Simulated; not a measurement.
# Ni8P4Tm2, PBE: a self-consistent calculation at fixed positions

Program: an electronic-structure code (development build), plane waves with its own PAW datasets. The cell is a known structure type with other elements put in, then strained and with its atoms displaced. It was generated, and needn't be a real material.

## Input

Lengths are in Å, energies in eV and positions fractional. Keys for the starting density, mixing and convergence are left out.

```yaml
crystal:
  lattice:
    - [7.272585, 0.004373, 0.002365]
    - [0.004373, 7.195522, 0.08296]
    - [0.001203, 0.042206, 3.727583]
  atoms:
    - { symbol: Ni, position: [0.34365, 0.091213, 0.997789] }
    - { symbol: Ni, position: [0.413133, 0.835101, 0.506112] }
    - { symbol: Ni, position: [0.667898, 0.913962, 0.01373] }
    - { symbol: Ni, position: [0.592875, 0.164827, 0.509662] }
    - { symbol: Ni, position: [0.832756, 0.413408, 0.496804] }
    - { symbol: Ni, position: [0.915627, 0.658572, 0.995618] }
    - { symbol: Ni, position: [0.167981, 0.585226, 0.497136] }
    - { symbol: Ni, position: [0.089413, 0.337313, 0.997854] }
    - { symbol: P, position: [0.206784, 0.789293, 0.994866] }
    - { symbol: P, position: [0.71303, 0.713285, 0.499653] }
    - { symbol: P, position: [0.781581, 0.208925, 0.996002] }
    - { symbol: P, position: [0.286199, 0.290061, 0.520555] }
    - { symbol: Tm, position: [0.997016, 0.007583, 0.508434] }
    - { symbol: Tm, position: [0.500629, 0.500171, 0.988875] }
kpoints:
  mp_grid: { grid: [3, 3, 5], shift: [0.5, 0.0, 0.0] }
magnetization:
  spin_polarized: false
scf:
  occupations: { method: fermi_dirac }
  lower_state_search: "off"
hamiltonian:
  pseudopotentials: { kind: paw }
  xc: pbe
basis:
  ecutwfc: 420
```

## Result

- Free energy: -75573.7013 eV per cell, -5398.1215 eV per atom (its zero depends on the PAW datasets)
- Energy extrapolated to zero smearing: -75573.1992 eV per cell
- Valence electrons: 210
- k-points at the start of the run: 23
- Spin: not polarised

Electrons near each atom are the smooth valence density's integral over a sphere (radii in Å: Ni 1.38, P 1.39, Tm 1.40). The spheres may overlap, only waves up to 11 Å⁻¹ are summed, and the values aren't ionic charges.

| Atom | Electrons |
|---|---|
| Ni 1 | 17.80 |
| Ni 2 | 17.78 |
| Ni 3 | 17.88 |
| Ni 4 | 17.88 |
| Ni 5 | 17.84 |
| Ni 6 | 17.83 |
| Ni 7 | 17.85 |
| Ni 8 | 17.82 |
| P 9 | 4.81 |
| P 10 | 4.85 |
| P 11 | 4.90 |
| P 12 | 4.88 |
| Tm 13 | 21.01 |
| Tm 14 | 21.01 |

Long-wave Fourier components of the smooth valence density, as its integral over the cell times exp(-iG·r), in electrons:

| h k l | d, Å | Re | Im |
|---|---|---|---|
| 1 0 0 | 7.273 | -0.63 | 1.24 |
| 0 1 0 | 7.194 | -1.01 | -1.78 |
| 1 1 0 | 5.118 | -16.1 | 1.27 |
| 1 -1 0 | 5.112 | -17.2 | 1.91 |
| 0 0 1 | 3.727 | -0.02 | 3.12 |
| 2 0 0 | 3.636 | 23.8 | 0.30 |
| 0 2 0 | 3.597 | 26.0 | -2.29 |
| 0 1 1 | 3.341 | -11.0 | -0.08 |
| 1 0 1 | 3.318 | -10.6 | -1.32 |
| 1 0 -1 | 3.316 | -13.1 | 0.25 |
| 0 1 -1 | 3.279 | -13.2 | 0.59 |
| 2 1 0 | 3.247 | -13.1 | 0.95 |
| 2 -1 0 | 3.244 | 14.6 | 0.95 |
| 1 2 0 | 3.226 | -11.9 | 0.26 |

This state isn't known to be the ground state.
